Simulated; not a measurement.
# In4S8Sc2, a composed functional: a self-consistent calculation at fixed positions

Program: an electronic-structure code (development build), plane waves with its own PAW datasets. The cell is a known structure type with other elements put in, at an estimated volume. It was generated, and needn't be a real material.

## Input

Lengths are in Å, energies in eV and positions fractional. Keys for the starting density, mixing and convergence are left out.

```yaml
crystal:
  lattice:
    - [0.0, 5.515434, 5.515434]
    - [5.515434, 0.0, 5.515434]
    - [5.515434, 5.515434, 0.0]
  atoms:
    - { symbol: In, position: [0.625, 0.625, 0.625] }
    - { symbol: In, position: [0.125, 0.625, 0.625] }
    - { symbol: In, position: [0.625, 0.625, 0.125] }
    - { symbol: In, position: [0.625, 0.125, 0.625] }
    - { symbol: S, position: [0.38, 0.38, 0.38] }
    - { symbol: S, position: [0.39, 0.87, 0.87] }
    - { symbol: S, position: [0.38, 0.38, 0.86] }
    - { symbol: S, position: [0.87, 0.39, 0.87] }
    - { symbol: S, position: [0.86, 0.38, 0.38] }
    - { symbol: S, position: [0.87, 0.87, 0.87] }
    - { symbol: S, position: [0.38, 0.86, 0.38] }
    - { symbol: S, position: [0.87, 0.87, 0.39] }
    - { symbol: Sc, position: [0.0, 0.0, 0.0] }
    - { symbol: Sc, position: [0.25, 0.25, 0.25] }
kpoints:
  mp_grid: { grid: [3, 3, 3], shift: [0.0, 0.0, 0.0] }
magnetization:
  spin_polarized: false
scf:
  occupations: { method: fermi_dirac }
  lower_state_search: "off"
hamiltonian:
  pseudopotentials: { kind: paw }
  xc: { exchange: b88, correlation: pbe }
basis:
  ecutwfc: 420
```

## Result

- Free energy: -34007.3362 eV per cell, -2429.0954 eV per atom (its zero depends on the PAW datasets)
- Energy extrapolated to zero smearing: -34007.2165 eV per cell
- Valence electrons: 122
- k-points at the start of the run: 4
- Spin: not polarised

Electrons near each atom are the smooth valence density's integral over a sphere (radii in Å: In 1.40, S 1.32, Sc 1.40). The spheres may overlap, only waves up to 11 Å⁻¹ are summed, and the values aren't ionic charges.

| Atom | Electrons |
|---|---|
| In 1 | 11.34 |
| In 2 | 11.34 |
| In 3 | 11.34 |
| In 4 | 11.34 |
| S 5 | 5.34 |
| S 6 | 5.34 |
| S 7 | 5.34 |
| S 8 | 5.34 |
| S 9 | 5.34 |
| S 10 | 5.34 |
| S 11 | 5.34 |
| S 12 | 5.34 |
| Sc 13 | 9.58 |
| Sc 14 | 9.58 |

Long-wave Fourier components of the smooth valence density, as its integral over the cell times exp(-iG·r), in electrons:

| h k l | d, Å | Re | Im |
|---|---|---|---|
| 0 0 1 | 6.369 | -7.80 | 7.80 |
| 0 1 0 | 6.369 | -7.80 | 7.80 |
| 1 0 0 | 6.369 | -7.80 | 7.80 |
| 1 1 1 | 6.369 | -7.80 | -7.80 |
| 0 1 -1 | 3.900 | 15.1 | 0.00 |
| 1 0 -1 | 3.900 | 15.1 | 0.00 |
| 1 1 2 | 3.900 | 15.1 | 0.00 |
| 1 2 1 | 3.900 | 15.1 | 0.00 |
| 1 -1 0 | 3.900 | 15.1 | 0.00 |
| 2 1 1 | 3.900 | 15.1 | 0.00 |
| 0 1 2 | 3.326 | 18.1 | 18.1 |
| 0 2 1 | 3.326 | 18.1 | 18.1 |
| 1 0 2 | 3.326 | 18.1 | 18.1 |
| 1 1 -1 | 3.326 | 18.1 | -18.1 |

This state isn't known to be the ground state.
